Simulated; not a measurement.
# Tl2Au2P2S6, a composed functional: a self-consistent calculation at fixed positions

Program: an electronic-structure code (development build), plane waves with its own PAW datasets. The cell is a known structure type with other elements put in, then strained and with its atoms displaced. It was generated, and needn't be a real material.

## Input

Lengths are in Å, energies in eV and positions fractional. Keys for the starting density, mixing and convergence are left out.

```yaml
crystal:
  lattice:
    - [5.852577, 3.453236, 0.009523]
    - [5.858701, -3.463696, -0.01489]
    - [-1.846772, -3.481314, -6.923325]
  atoms:
    - { symbol: Tl, position: [0.045034, 0.290201, 0.763043] }
    - { symbol: Tl, position: [0.939321, 0.72021, 0.230409] }
    - { symbol: Au, position: [0.243009, 0.760761, 0.004471] }
    - { symbol: Au, position: [0.761318, 0.247894, 0.007491] }
    - { symbol: P, position: [0.375316, 0.03099, 0.348401] }
    - { symbol: P, position: [0.624623, 0.964561, 0.655015] }
    - { symbol: S, position: [0.421638, 0.233459, 0.182391] }
    - { symbol: S, position: [0.578286, 0.759597, 0.813573] }
    - { symbol: S, position: [0.997282, 0.804867, 0.676122] }
    - { symbol: S, position: [0.519316, 0.677888, 0.328231] }
    - { symbol: S, position: [0.010417, 0.19557, 0.324538] }
    - { symbol: S, position: [0.47886, 0.325559, 0.668337] }
kpoints:
  mp_grid: { grid: [4, 3, 3], shift: [0.5, 0.0, 0.0] }
magnetization:
  spin_polarized: false
scf:
  occupations: { method: fermi_dirac, width: 0.0288 }
  lower_state_search: "off"
hamiltonian:
  pseudopotentials: { kind: paw }
  xc: { exchange: pbe, correlation: vwn5 }
basis:
  ecutwfc: 420
```

## Result

- Free energy: -56628.2267 eV per cell, -4719.0189 eV per atom (its zero depends on the PAW datasets)
- Energy extrapolated to zero smearing: -56628.2267 eV per cell
- Valence electrons: 110
- k-points at the start of the run: 18
- Spin: not polarised

Electrons near each atom are the smooth valence density's integral over a sphere (radii in Å: Tl 1.40, Au 1.40, P 1.39, S 1.32). The spheres may overlap, only waves up to 11 Å⁻¹ are summed, and the values aren't ionic charges.

| Atom | Electrons |
|---|---|
| Tl 1 | 11.16 |
| Tl 2 | 11.16 |
| Au 3 | 17.94 |
| Au 4 | 17.93 |
| P 5 | 5.22 |
| P 6 | 5.15 |
| S 7 | 5.36 |
| S 8 | 5.38 |
| S 9 | 5.44 |
| S 10 | 5.47 |
| S 11 | 5.55 |
| S 12 | 5.37 |

Long-wave Fourier components of the smooth valence density, as its integral over the cell times exp(-iG·r), in electrons:

| h k l | d, Å | Re | Im |
|---|---|---|---|
| 0 0 1 | 6.912 | 26.6 | -1.19 |
| 1 0 -1 | 5.718 | 4.28 | 0.01 |
| 0 1 0 | 5.707 | 3.58 | 0.26 |
| 1 1 0 | 5.657 | 16.3 | -1.79 |
| 0 1 1 | 5.198 | 7.39 | -0.56 |
| 1 0 0 | 5.165 | 8.26 | 0.63 |
| 1 1 -1 | 5.065 | 23.0 | -0.21 |
| 1 1 1 | 3.911 | 31.6 | -1.41 |
| 1 0 -2 | 3.906 | -11.2 | -0.27 |
| 0 1 -1 | 3.885 | -9.86 | 1.05 |
| 1 -1 -1 | 3.458 | -12.5 | -0.50 |
| 0 0 2 | 3.456 | -2.53 | -2.77 |
| 0 1 2 | 3.426 | 1.59 | -0.29 |
| 1 0 1 | 3.405 | 3.19 | 0.46 |

This state isn't known to be the ground state.
